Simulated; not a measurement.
# FeSe4SnCu2, PBE +U: a self-consistent calculation at fixed positions

Program: an electronic-structure code (development build), plane waves with its own PAW datasets. The cell is a crystal's, with a point defect. It was generated, and needn't be a real material.

## Input

Lengths are in Å, energies in eV and positions fractional. Keys for the starting density, mixing and convergence are left out.

```yaml
crystal:
  lattice:
    - [0.080043, 5.633501, 0.009241]
    - [5.561215, 0.080043, -0.000688]
    - [2.821316, 2.847547, -5.62047]
  atoms:
    - { symbol: Fe, position: [0.01589, 0.003022, 0.982787], spin: 4.0 }
    - { symbol: Se, position: [0.389283, 0.373822, 0.731414] }
    - { symbol: Se, position: [0.607087, 0.105792, 0.263373] }
    - { symbol: Se, position: [0.884596, 0.880122, 0.736697] }
    - { symbol: Se, position: [0.112251, 0.630064, 0.268907] }
    - { symbol: Sn, position: [0.507264, 0.48911, 0.975515] }
    - { symbol: Cu, position: [0.741691, 0.260171, 0.477838], spin: 1.0 }
    - { symbol: Cu, position: [0.256395, 0.738527, 0.491407], spin: 1.0 }
kpoints:
  mp_grid: { grid: [4, 4, 3], shift: [0.0, 0.5, 0.0] }
magnetization:
  spin_polarized: true
scf:
  occupations: { method: methfessel_paxton, width: 0.1211 }
hamiltonian:
  pseudopotentials: { kind: paw }
  xc: pbe
  hubbard:
    sites:
      - { species: Cu, l: d, u_eff: 6.95 }
      - { species: Fe, l: d, u_eff: 5.93 }
    projectors: all-electron-ortho-atomic
total_charge: 1
basis:
  ecutwfc: 420
```

## Result

- Free energy: -45638.6348 eV per cell, -5704.8294 eV per atom (its zero depends on the PAW datasets)
- Energy extrapolated to zero smearing: -45638.6356 eV per cell
- Valence electrons: 131
- k-points at the start of the run: 24
- Spin: collinear
- Total spin moment of the cell: about 3.0 μB

Electrons near each atom are the smooth valence density's integral over a sphere (radii in Å: Fe 1.40, Se 1.40, Sn 1.40, Cu 1.40). The spheres may overlap, only waves up to 11 Å⁻¹ are summed, and the values aren't ionic charges. The spin moments are the program's own, from other spheres that don't overlap.

| Atom | Electrons | Spin moment, μB |
|---|---|---|
| Fe 1 | 15.14 | 3.49 |
| Se 2 | 15.25 | -0.07 |
| Se 3 | 15.10 | -0.08 |
| Se 4 | 15.06 | -0.10 |
| Se 5 | 15.06 | -0.09 |
| Sn 6 | 12.33 | 0.00 |
| Cu 7 | 18.63 | -0.07 |
| Cu 8 | 18.73 | -0.07 |

Long-wave Fourier components of the smooth valence density, as its integral over the cell times exp(-iG·r), in electrons:

| h k l | d, Å | Re | Im |
|---|---|---|---|
| 0 0 1 | 5.625 | -14.9 | -0.12 |
| 1 0 0 | 5.043 | 0.58 | -0.91 |
| 1 0 1 | 5.029 | 5.22 | -0.07 |
| 0 1 1 | 4.985 | 6.17 | -2.23 |
| 0 1 0 | 4.984 | 2.24 | 0.15 |
| 1 1 1 | 4.014 | -9.89 | -1.19 |
| 1 -1 0 | 3.901 | -9.64 | -5.07 |
| 1 1 0 | 3.271 | 49.4 | 44.6 |
| 1 1 2 | 3.264 | 50.7 | -35.4 |
| 1 -1 -1 | 3.209 | 49.3 | -52.0 |
| 1 -1 1 | 3.202 | 49.9 | 48.8 |
| 1 0 -1 | 3.126 | 3.73 | -0.31 |
| 1 0 2 | 3.116 | 0.18 | -0.63 |
| 0 1 2 | 3.109 | 1.08 | -1.50 |

This state isn't known to be the ground state.
